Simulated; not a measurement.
# Ho3S6Na3, PBE: a self-consistent calculation at fixed positions

Program: an electronic-structure code (development build), plane waves with its own PAW datasets. The cell is a slab in vacuum. It was generated, and needn't be a real material.

## Input

Lengths are in Å, energies in eV and positions fractional. Keys for the starting density, mixing and convergence are left out.

```yaml
crystal:
  lattice:
    - [6.980535, 0.0, 0.0]
    - [-0.002109, 3.948916, 0.0]
    - [0.0, 0.0, 16.972567]
  atoms:
    - { symbol: Ho, position: [0.104677, 0.369764, 0.153013] }
    - { symbol: Ho, position: [0.313212, 0.862277, 0.34754] }
    - { symbol: Ho, position: [0.448606, 0.372659, 0.534068] }
    - { symbol: S, position: [0.825673, 0.39822, 0.040695] }
    - { symbol: S, position: [0.976524, 0.91747, 0.241926] }
    - { symbol: S, position: [0.13096, 0.417924, 0.423294] }
    - { symbol: S, position: [0.246719, 0.874607, 0.051033] }
    - { symbol: S, position: [0.444877, 0.373318, 0.240112] }
    - { symbol: S, position: [0.592469, 0.84995, 0.4376] }
    - { symbol: Na, position: [0.595184, 0.896949, 0.134731] }
    - { symbol: Na, position: [0.769765, 0.399246, 0.346271] }
    - { symbol: Na, position: [0.002713, 0.880375, 0.528369] }
kpoints:
  mp_grid: { grid: [3, 5, 1], shift: [0.5, 0.5, 0.0] }
magnetization:
  spin_polarized: false
scf:
  occupations: { method: fermi_dirac }
  lower_state_search: "off"
hamiltonian:
  pseudopotentials: { kind: paw }
  xc: pbe
basis:
  ecutwfc: 420
```

## Result

- Free energy: -43835.3954 eV per cell, -3652.9496 eV per atom (its zero depends on the PAW datasets)
- Energy extrapolated to zero smearing: -43834.3313 eV per cell
- Valence electrons: 126
- k-points at the start of the run: 8
- Spin: not polarised

Electrons near each atom are the smooth valence density's integral over a sphere (radii in Å: Ho 1.40, S 1.32, Na 1.40). The spheres may overlap, only waves up to 11 Å⁻¹ are summed, and the values aren't ionic charges.

| Atom | Electrons |
|---|---|
| Ho 1 | 18.94 |
| Ho 2 | 19.03 |
| Ho 3 | 18.93 |
| S 4 | 4.99 |
| S 5 | 5.35 |
| S 6 | 5.40 |
| S 7 | 5.06 |
| S 8 | 5.31 |
| S 9 | 5.46 |
| Na 10 | 8.25 |
| Na 11 | 8.29 |
| Na 12 | 8.24 |

Long-wave Fourier components of the smooth valence density, as the integral over the cell of the density times exp(-iG·r), in electrons:

| h k l | d, Å | Re | Im |
|---|---|---|---|
| 0 0 1 | 16.973 | -26.6 | -61.8 |
| 0 0 2 | 8.486 | 13.7 | -9.92 |
| 1 0 0 | 6.981 | -5.84 | -24.9 |
| 1 0 1 | 6.456 | 5.83 | 2.93 |
| 1 0 -1 | 6.456 | 34.0 | 13.0 |
| 0 0 3 | 5.657 | -18.3 | -8.03 |
| 1 0 2 | 5.391 | -9.23 | -7.93 |
| 1 0 -2 | 5.391 | -9.30 | 10.5 |
| 1 0 3 | 4.395 | -4.28 | -1.60 |
| 1 0 -3 | 4.395 | -3.94 | 7.79 |
| 0 0 4 | 4.243 | -11.5 | -17.5 |
| 0 1 0 | 3.949 | -7.08 | -4.91 |
| 0 1 1 | 3.846 | 2.52 | -3.33 |
| 0 1 -1 | 3.846 | -0.21 | -2.41 |

This state isn't known to be the ground state. Spin polarisation was switched off, and a magnetic state may lie much lower.
